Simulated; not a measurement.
# Rb4O8Sr2As2, PBE: a self-consistent calculation at fixed positions

Program: an electronic-structure code (development build), plane waves with its own PAW datasets. The cell is a slab in vacuum. It was generated, and needn't be a real material.

## Input

Lengths are in Å, energies in eV and positions fractional. Keys for the starting density, mixing and convergence are left out.

```yaml
crystal:
  lattice:
    - [9.652301, 0.0, 0.0]
    - [0.537072, 6.198315, 0.0]
    - [0.0, 0.0, 14.312346]
  atoms:
    - { symbol: Rb, position: [0.531371, 0.746424, 0.023122] }
    - { symbol: Rb, position: [0.686953, 0.274823, 0.168867] }
    - { symbol: O, position: [0.220164, 0.744654, 0.042234] }
    - { symbol: O, position: [0.981756, 0.265748, 0.14557] }
    - { symbol: Rb, position: [0.294504, 0.26585, 0.089941] }
    - { symbol: Rb, position: [0.922646, 0.770278, 0.101072] }
    - { symbol: Sr, position: [0.229899, 0.799575, 0.214184] }
    - { symbol: Sr, position: [0.317026, 0.29081, 0.330286] }
    - { symbol: O, position: [0.437498, 0.546752, 0.260633] }
    - { symbol: O, position: [0.1285, 0.06769, 0.276429] }
    - { symbol: O, position: [0.117386, 0.503986, 0.286682] }
    - { symbol: O, position: [0.436342, 0.99254, 0.265116] }
    - { symbol: O, position: [0.662147, 0.780624, 0.217474] }
    - { symbol: O, position: [0.876143, 0.256972, 0.324471] }
    - { symbol: As, position: [0.536556, 0.764969, 0.283248] }
    - { symbol: As, position: [0.025165, 0.272219, 0.250638] }
kpoints:
  mp_grid: { grid: [2, 3, 1], shift: [0.0, 0.5, 0.0] }
magnetization:
  spin_polarized: false
scf:
  occupations: { method: fermi_dirac }
  lower_state_search: "off"
hamiltonian:
  pseudopotentials: { kind: paw }
  xc: pbe
basis:
  ecutwfc: 420
```

## Result

- Free energy: -34411.1377 eV per cell, -2150.6961 eV per atom (its zero depends on the PAW datasets)
- Energy extrapolated to zero smearing: -34411.0966 eV per cell
- Valence electrons: 134
- k-points at the start of the run: 4
- Spin: not polarised

Electrons near each atom are the smooth valence density's integral over a sphere (radii in Å: Rb 1.40, O 0.95, Sr 1.40, As 1.40). The spheres may overlap, only waves up to 11 Å⁻¹ are summed, and the values aren't ionic charges.

| Atom | Electrons |
|---|---|
| Rb 1 | 7.45 |
| Rb 2 | 7.46 |
| O 3 | 5.44 |
| O 4 | 5.90 |
| Rb 5 | 7.46 |
| Rb 6 | 7.44 |
| Sr 7 | 8.36 |
| Sr 8 | 8.23 |
| O 9 | 5.76 |
| O 10 | 5.99 |
| O 11 | 5.69 |
| O 12 | 5.85 |
| O 13 | 5.91 |
| O 14 | 5.59 |
| As 15 | 16.68 |
| As 16 | 17.16 |

Long-wave Fourier components of the smooth valence density, as its integral over the cell times exp(-iG·r), in electrons:

| h k l | d, Å | Re | Im |
|---|---|---|---|
| 0 0 1 | 14.312 | 25.7 | -106 |
| 1 0 0 | 9.616 | -2.48 | -19.9 |
| 1 0 1 | 7.982 | -13.6 | -2.65 |
| 1 0 -1 | 7.982 | 15.2 | -1.31 |
| 0 0 2 | 7.156 | -56.9 | -13.3 |
| 0 1 0 | 6.198 | -1.47 | 0.24 |
| 1 0 2 | 5.741 | 2.78 | -2.35 |
| 1 0 -2 | 5.741 | -5.85 | 13.5 |
| 0 1 1 | 5.688 | -6.10 | 12.6 |
| 0 1 -1 | 5.688 | 7.52 | 11.1 |
| 1 1 0 | 5.428 | -6.63 | -31.3 |
| 1 1 1 | 5.075 | -25.0 | 7.63 |
| 1 1 -1 | 5.075 | 32.4 | -5.62 |
| 1 -1 0 | 5.016 | 1.33 | 32.6 |

This state isn't known to be the ground state.
